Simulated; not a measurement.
# La2S2F2, r2SCAN: a self-consistent calculation at fixed positions

Program: an electronic-structure code (development build), plane waves with its own PAW datasets. The cell is strained, with displaced atoms. It was generated, and needn't be a real material.

## Input

Lengths are in Å, energies in eV and positions fractional. Keys for the starting density, mixing and convergence are left out.

```yaml
crystal:
  lattice:
    - [4.105504, 0.004429, -0.044056]
    - [0.004429, 3.964062, -0.06345]
    - [-0.076307, -0.1099, 7.199999]
  atoms:
    - { symbol: La, position: [0.228591, 0.229172, 0.239372] }
    - { symbol: La, position: [0.747867, 0.739613, 0.774099] }
    - { symbol: S, position: [0.260601, 0.255373, 0.661591] }
    - { symbol: S, position: [0.758902, 0.737872, 0.335034] }
    - { symbol: F, position: [0.738888, 0.256553, 0.998578] }
    - { symbol: F, position: [0.241383, 0.764102, 0.001145] }
kpoints:
  mp_grid: { grid: [5, 5, 3], shift: [0.0, 0.5, 0.5] }
magnetization:
  spin_polarized: false
scf:
  occupations: { method: fermi_dirac }
  lower_state_search: "off"
hamiltonian:
  pseudopotentials: { kind: paw }
  xc: r2scan
basis:
  ecutwfc: 500
```

## Result

- Free energy: -15975.2190 eV per cell, -2662.5365 eV per atom (its zero depends on the PAW datasets)
- Energy extrapolated to zero smearing: -15975.2190 eV per cell
- Valence electrons: 48
- k-points at the start of the run: 38
- Spin: not polarised

Electrons near each atom are the smooth valence density's integral over a sphere (radii in Å: La 1.40, S 1.32, F 0.96). The spheres may overlap, only waves up to 11 Å⁻¹ are summed, and the values aren't ionic charges.

| Atom | Electrons |
|---|---|
| La 1 | 8.08 |
| La 2 | 8.07 |
| S 3 | 5.43 |
| S 4 | 5.44 |
| F 5 | 6.74 |
| F 6 | 6.74 |

Long-wave Fourier components of the smooth valence density, as its integral over the cell times exp(-iG·r), in electrons:

| h k l | d, Å | Re | Im |
|---|---|---|---|
| 0 0 1 | 7.196 | 9.87 | -0.13 |
| 1 0 0 | 4.105 | 0.59 | 0.04 |
| 0 1 0 | 3.963 | 0.23 | 0.00 |
| 1 0 -1 | 3.599 | 4.23 | 1.66 |
| 0 0 2 | 3.598 | -1.43 | 0.81 |
| 1 0 1 | 3.533 | -4.20 | -0.65 |
| 0 1 -1 | 3.518 | 4.43 | 1.34 |
| 0 1 1 | 3.426 | -3.34 | -0.38 |
| 1 1 0 | 2.853 | -1.34 | -1.05 |
| 1 -1 0 | 2.849 | 1.52 | -1.95 |
| 1 0 -2 | 2.735 | 5.11 | -0.18 |
| 0 1 -2 | 2.706 | 5.26 | 0.20 |
| 1 1 -1 | 2.687 | 12.7 | -0.22 |
| 1 0 2 | 2.678 | -5.81 | 0.17 |

This state isn't known to be the ground state.
